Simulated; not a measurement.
# Cl8Na2Fe3, r2SCAN: a self-consistent calculation at fixed positions

Program: an electronic-structure code (development build), plane waves with its own PAW datasets. The cell is a known structure type with other elements put in, at an estimated volume. It was generated, and needn't be a real material.

## Input

Lengths are in Å, energies in eV and positions fractional. Keys for the starting density, mixing and convergence are left out.

```yaml
crystal:
  lattice:
    - [7.008193, 0.0, 0.0]
    - [-3.504097, 2.023093, 6.78698]
    - [3.504097, -6.06928, 0.0]
  atoms:
    - { symbol: Cl, position: [0.4185, 0.2555, 0.4185] }
    - { symbol: Cl, position: [0.0923, 0.7723, 0.0923] }
    - { symbol: Cl, position: [0.0923, 0.7723, 0.5877] }
    - { symbol: Cl, position: [0.5877, 0.7723, 0.0923] }
    - { symbol: Na, position: [0.1581, 0.4743, 0.1581] }
    - { symbol: Na, position: [0.8301, 0.4902, 0.8301] }
    - { symbol: Cl, position: [0.6032, 0.8095, 0.6032] }
    - { symbol: Cl, position: [0.9007, 0.2073, 0.4059] }
    - { symbol: Cl, position: [0.4059, 0.2073, 0.9007] }
    - { symbol: Cl, position: [0.9007, 0.2073, 0.9007] }
    - { symbol: Fe, position: [0.4762, 0.0, 0.0476] }
    - { symbol: Fe, position: [0.0476, 0.0, 0.4762] }
    - { symbol: Fe, position: [0.4762, 0.0, 0.4762] }
kpoints:
  mp_grid: { grid: [3, 3, 3], shift: [0.0, 0.0, 0.0] }
magnetization:
  spin_polarized: false
scf:
  occupations: { method: fermi_dirac, width: 0.0105 }
  lower_state_search: "off"
hamiltonian:
  pseudopotentials: { kind: paw }
  xc: r2scan
basis:
  ecutwfc: 500
```

## Result

- Free energy: -25114.2340 eV per cell, -1931.8642 eV per atom (its zero depends on the PAW datasets)
- Energy extrapolated to zero smearing: -25114.2340 eV per cell
- Valence electrons: 122
- k-points at the start of the run: 10
- Spin: not polarised

Electrons near each atom are the smooth valence density's integral over a sphere (radii in Å: Cl 1.28, Na 1.40, Fe 1.40). The spheres may overlap, only waves up to 11 Å⁻¹ are summed, and the values aren't ionic charges.

| Atom | Electrons |
|---|---|
| Cl 1 | 6.22 |
| Cl 2 | 6.25 |
| Cl 3 | 6.24 |
| Cl 4 | 6.24 |
| Na 5 | 8.25 |
| Na 6 | 8.25 |
| Cl 7 | 6.16 |
| Cl 8 | 6.22 |
| Cl 9 | 6.22 |
| Cl 10 | 6.22 |
| Fe 11 | 15.16 |
| Fe 12 | 15.16 |
| Fe 13 | 15.16 |

Long-wave Fourier components of the smooth valence density, as its integral over the cell times exp(-iG·r), in electrons:

| h k l | d, Å | Re | Im |
|---|---|---|---|
| 0 1 0 | 6.787 | 37.4 | -1.79 |
| 0 0 1 | 5.816 | -6.61 | -7.27 |
| 1 0 0 | 5.816 | -6.61 | -7.27 |
| 1 -1 1 | 5.816 | -6.61 | 7.27 |
| 0 1 -1 | 5.213 | -21.9 | 6.84 |
| 1 -1 0 | 5.213 | -21.9 | -6.84 |
| 1 0 1 | 5.213 | -21.9 | 6.84 |
| 0 1 1 | 3.900 | -20.1 | -6.53 |
| 1 1 0 | 3.900 | -20.1 | -6.53 |
| 1 -2 1 | 3.900 | -20.1 | 6.54 |
| 1 0 -1 | 3.504 | 4.37 | 0.00 |
| 2 -1 1 | 3.504 | 4.36 | -0.01 |
| 1 -1 2 | 3.504 | 4.36 | -0.01 |
| 0 2 0 | 3.393 | 20.1 | 3.24 |

This state isn't known to be the ground state.
